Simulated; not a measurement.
# Li2Na2O6, a composed functional: a self-consistent calculation at fixed positions

Program: an electronic-structure code (development build), plane waves with its own PAW datasets. The cell is a known structure type with other elements put in, at an estimated volume. It was generated, and needn't be a real material.

## Input

Lengths are in Å, energies in eV and positions fractional. Keys for the starting density, mixing and convergence are left out.

```yaml
crystal:
  lattice:
    - [2.676086, 4.635112, 0.0]
    - [-2.676086, 4.635112, 0.0]
    - [0.0, -3.090075, 4.770983]
  atoms:
    - { symbol: Li, position: [0.2808, 0.2808, 0.8424] }
    - { symbol: Li, position: [0.7808, 0.7808, 0.3424] }
    - { symbol: Na, position: [0.0009, 0.0009, 0.0027] }
    - { symbol: Na, position: [0.5009, 0.5009, 0.5027] }
    - { symbol: O, position: [0.11927, 0.3637, 0.2094] }
    - { symbol: O, position: [0.72643, 0.11927, 0.2094] }
    - { symbol: O, position: [0.3637, 0.72643, 0.2094] }
    - { symbol: O, position: [0.22643, 0.8637, 0.7094] }
    - { symbol: O, position: [0.8637, 0.61927, 0.7094] }
    - { symbol: O, position: [0.61927, 0.22643, 0.7094] }
kpoints:
  mp_grid: { grid: [4, 4, 4], shift: [0.0, 0.0, 0.0] }
magnetization:
  spin_polarized: false
scf:
  occupations: { method: methfessel_paxton, width: 0.1354 }
  lower_state_search: "off"
hamiltonian:
  pseudopotentials: { kind: paw }
  xc: { exchange: rpbe, correlation: none }
basis:
  ecutwfc: 420
```

## Result

- Free energy: -6717.3859 eV per cell, -671.7386 eV per atom (its zero depends on the PAW datasets)
- Energy extrapolated to zero smearing: -6717.3807 eV per cell
- Valence electrons: 60
- k-points at the start of the run: 13
- Spin: not polarised

Electrons near each atom are the smooth valence density's integral over a sphere (radii in Å: Li 1.40, Na 1.40, O 0.95). The spheres may overlap, only waves up to 11 Å⁻¹ are summed, and the values aren't ionic charges.

| Atom | Electrons |
|---|---|
| Li 1 | 2.82 |
| Li 2 | 2.82 |
| Na 3 | 9.34 |
| Na 4 | 9.34 |
| O 5 | 5.31 |
| O 6 | 5.31 |
| O 7 | 5.31 |
| O 8 | 5.31 |
| O 9 | 5.31 |
| O 10 | 5.31 |

Long-wave Fourier components of the smooth valence density, as its integral over the cell times exp(-iG·r), in electrons:

| h k l | d, Å | Re | Im |
|---|---|---|---|
| 0 1 -1 | 3.890 | 15.0 | -3.22 |
| 1 1 0 | 3.890 | 15.0 | 3.22 |
| 1 0 -1 | 3.890 | 15.0 | -3.22 |
| 0 1 1 | 2.832 | 11.9 | -3.17 |
| 1 1 -2 | 2.832 | 11.9 | 3.17 |
| 1 0 1 | 2.832 | 11.9 | -3.17 |
| 1 2 -1 | 2.676 | 4.96 | 0.00 |
| 1 -1 0 | 2.676 | 4.96 | 0.00 |
| 2 1 -1 | 2.676 | 4.96 | 0.00 |
| 0 0 2 | 2.385 | -8.24 | -7.94 |
| 1 2 0 | 2.334 | 16.2 | 4.21 |
| 1 2 -2 | 2.334 | -16.2 | 4.21 |
| 1 -1 1 | 2.334 | 16.2 | 4.21 |
| 1 -1 -1 | 2.334 | -16.2 | 4.21 |

This state isn't known to be the ground state.
